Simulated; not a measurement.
# NbSmS2, r2SCAN: a self-consistent calculation at fixed positions

Program: an electronic-structure code (development build), plane waves with its own PAW datasets. The cell is a known structure type with other elements put in, then strained and with its atoms displaced. It was generated, and needn't be a real material.

## Input

Lengths are in Å, energies in eV and positions fractional. Keys for the starting density, mixing and convergence are left out.

```yaml
crystal:
  lattice:
    - [1.724736, 2.97234, -0.003269]
    - [-1.751918, 2.988034, -0.010317]
    - [-1.728921, 0.985728, 6.855863]
  atoms:
    - { symbol: Nb, position: [0.040742, 0.941186, 0.051131] }
    - { symbol: Sm, position: [0.569704, 0.055693, 0.469432] }
    - { symbol: S, position: [0.244093, 0.408013, 0.832029] }
    - { symbol: S, position: [0.807677, 0.512709, 0.179777] }
kpoints:
  mp_grid: { grid: [6, 6, 3], shift: [0.5, 0.0, 0.0] }
magnetization:
  spin_polarized: false
scf:
  occupations: { method: fermi_dirac, width: 0.0958 }
  lower_state_search: standard
hamiltonian:
  pseudopotentials: { kind: paw }
  xc: r2scan
basis:
  ecutwfc: 500
```

## Result

- Free energy: -14631.1155 eV per cell, -3657.7789 eV per atom (its zero depends on the PAW datasets)
- Energy extrapolated to zero smearing: -14631.0462 eV per cell
- Valence electrons: 41
- k-points at the start of the run: 54
- Spin: not polarised

Electrons near each atom are the smooth valence density's integral over a sphere (radii in Å: Nb 1.40, Sm 1.40, S 1.32). The spheres may overlap, only waves up to 11 Å⁻¹ are summed, and the values aren't ionic charges.

| Atom | Electrons |
|---|---|
| Nb 1 | 12.29 |
| Sm 2 | 13.87 |
| S 3 | 5.60 |
| S 4 | 6.40 |

Long-wave Fourier components of the smooth valence density, as its integral over the cell times exp(-iG·r), in electrons:

| h k l | d, Å | Re | Im |
|---|---|---|---|
| 0 0 1 | 6.862 | 1.82 | -6.41 |
| 0 0 2 | 3.431 | 11.5 | -0.62 |
| 0 1 1 | 2.981 | -2.47 | 1.49 |
| 1 0 0 | 2.961 | -0.14 | 1.74 |
| 1 1 0 | 2.951 | -1.95 | 6.64 |
| 0 1 0 | 2.898 | 9.38 | -1.64 |
| 1 0 -1 | 2.872 | 9.44 | -3.92 |
| 1 1 1 | 2.859 | 8.29 | -6.31 |
| 0 1 2 | 2.595 | 16.1 | -0.74 |
| 1 0 1 | 2.587 | 15.8 | -5.72 |
| 1 1 -1 | 2.584 | 11.3 | -3.46 |
| 0 1 -1 | 2.439 | -4.27 | 6.19 |
| 1 0 -2 | 2.418 | -2.94 | 7.28 |
| 1 1 2 | 2.409 | -3.16 | 0.07 |

This state isn't known to be the ground state.
